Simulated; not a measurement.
# S2PtRb2, RPBE: a self-consistent calculation at fixed positions

Program: an electronic-structure code (development build), plane waves with its own PAW datasets. The cell matches entry 1534324 of the Crystallography Open Database, at 0.995 times its volume per atom.

## Input

Lengths are in Å, energies in eV and positions fractional. Keys for the starting density, mixing and convergence are left out.

```yaml
crystal:
  lattice:
    - [0.0, 0.0, 3.633558]
    - [4.926266, -3.658514, 1.816779]
    - [4.926266, 3.658514, -1.816779]
  atoms:
    - { symbol: S, position: [0.705, 0.795, 0.205] }
    - { symbol: S, position: [0.295, 0.205, 0.795] }
    - { symbol: Pt, position: [0.0, 0.0, 0.0] }
    - { symbol: Rb, position: [0.5, 0.685, 0.685] }
    - { symbol: Rb, position: [0.5, 0.315, 0.315] }
kpoints:
  mp_grid: { grid: [6, 3, 3], shift: [0.5, 0.0, 0.0] }
magnetization:
  spin_polarized: false
scf:
  occupations: { method: cold, width: 0.1658 }
  lower_state_search: "off"
hamiltonian:
  pseudopotentials: { kind: paw }
  xc: rpbe
basis:
  ecutwfc: 420
```

## Result

- Free energy: -20900.3930 eV per cell, -4180.0786 eV per atom (its zero depends on the PAW datasets)
- Energy extrapolated to zero smearing: -20900.3930 eV per cell
- Valence electrons: 48
- k-points at the start of the run: 18
- Spin: not polarised

Electrons near each atom are the smooth valence density's integral over a sphere (radii in Å: S 1.32, Pt 1.40, Rb 1.40). The spheres may overlap, only waves up to 11 Å⁻¹ are summed, and the values aren't ionic charges.

| Atom | Electrons |
|---|---|
| S 1 | 5.49 |
| S 2 | 5.49 |
| Pt 3 | 17.20 |
| Rb 4 | 7.49 |
| Rb 5 | 7.49 |

Long-wave Fourier components of the smooth valence density, as its integral over the cell times exp(-iG·r), in electrons:

| h k l | d, Å | Re | Im |
|---|---|---|---|
| 0 0 1 | 5.874 | 12.8 | 0.00 |
| 0 1 0 | 5.874 | 12.8 | 0.00 |
| 0 1 1 | 4.926 | 15.0 | 0.00 |
| 0 1 -1 | 3.659 | 17.0 | 0.00 |
| 1 0 -1 | 3.409 | 9.38 | 0.00 |
| 1 1 0 | 3.409 | 9.38 | 0.00 |
| 1 0 0 | 3.254 | 0.89 | 0.00 |
| 1 1 -1 | 3.254 | 0.89 | 0.00 |
| 0 1 2 | 2.996 | 19.9 | 0.00 |
| 0 2 1 | 2.996 | 19.9 | 0.00 |
| 0 0 2 | 2.937 | 0.73 | 0.00 |
| 0 2 0 | 2.937 | 0.73 | 0.00 |
| 1 0 -2 | 2.715 | 13.7 | 0.00 |
| 1 1 1 | 2.715 | 13.7 | 0.00 |

This state isn't known to be the ground state.
